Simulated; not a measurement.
# In2N2Sc6, PBE: a self-consistent calculation at fixed positions

Program: an electronic-structure code (development build), plane waves with its own PAW datasets. The cell is strained, with displaced atoms. It was generated, and needn't be a real material.

## Input

Lengths are in Å, energies in eV and positions fractional. Keys for the starting density, mixing and convergence are left out.

```yaml
crystal:
  lattice:
    - [8.738707, -0.044612, 0.295015]
    - [-0.022306, 4.40751, -0.110331]
    - [0.147507, -0.110331, 4.473647]
  atoms:
    - { symbol: In, position: [0.016253, 0.948433, 0.993726] }
    - { symbol: In, position: [0.511113, 0.995983, 0.020076] }
    - { symbol: "N", position: [0.272926, 0.457726, 0.516981] }
    - { symbol: "N", position: [0.756445, 0.513106, 0.509634] }
    - { symbol: Sc, position: [0.218296, 0.48228, 0.99807] }
    - { symbol: Sc, position: [0.741548, 0.526454, 0.037344] }
    - { symbol: Sc, position: [0.021758, 0.525359, 0.484255] }
    - { symbol: Sc, position: [0.511568, 0.495623, 0.472642] }
    - { symbol: Sc, position: [0.261392, 0.976538, 0.470977] }
    - { symbol: Sc, position: [0.744645, 0.978694, 0.472512] }
kpoints:
  mp_grid: { grid: [2, 4, 4], shift: [0.5, 0.0, 0.5] }
magnetization:
  spin_polarized: false
scf:
  occupations: { method: fermi_dirac }
  lower_state_search: "off"
hamiltonian:
  pseudopotentials: { kind: paw }
  xc: pbe
basis:
  ecutwfc: 420
```

## Result

- Free energy: -24787.1869 eV per cell, -2478.7187 eV per atom (its zero depends on the PAW datasets)
- Energy extrapolated to zero smearing: -24787.0939 eV per cell
- Valence electrons: 102
- k-points at the start of the run: 16
- Spin: not polarised

Electrons near each atom are the smooth valence density's integral over a sphere (radii in Å: In 1.40, N 1.02, Sc 1.40). The spheres may overlap, only waves up to 11 Å⁻¹ are summed, and the values aren't ionic charges.

| Atom | Electrons |
|---|---|
| In 1 | 11.77 |
| In 2 | 11.73 |
| N 3 | 4.95 |
| N 4 | 4.94 |
| Sc 5 | 9.81 |
| Sc 6 | 9.82 |
| Sc 7 | 9.80 |
| Sc 8 | 9.92 |
| Sc 9 | 9.81 |
| Sc 10 | 9.84 |

Long-wave Fourier components of the smooth valence density, as its integral over the cell times exp(-iG·r), in electrons:

| h k l | d, Å | Re | Im |
|---|---|---|---|
| 1 0 0 | 8.724 | -0.20 | -0.79 |
| 0 0 1 | 4.462 | -4.97 | -7.21 |
| 0 1 0 | 4.403 | -5.34 | 6.55 |
| 2 0 0 | 4.362 | -4.79 | -8.74 |
| 1 0 1 | 4.084 | 4.62 | 2.43 |
| 1 -1 0 | 3.943 | 1.07 | -3.99 |
| 1 1 0 | 3.919 | -4.85 | 3.97 |
| 1 0 -1 | 3.870 | 0.26 | -2.25 |
| 2 0 1 | 3.228 | 9.85 | -4.34 |
| 0 1 -1 | 3.214 | 9.12 | 1.42 |
| 2 -1 0 | 3.111 | 7.87 | 0.68 |
| 2 1 0 | 3.087 | 9.50 | 4.29 |
| 1 -1 1 | 3.070 | -2.20 | -0.46 |
| 0 1 1 | 3.060 | 10.1 | 0.61 |

This state isn't known to be the ground state.
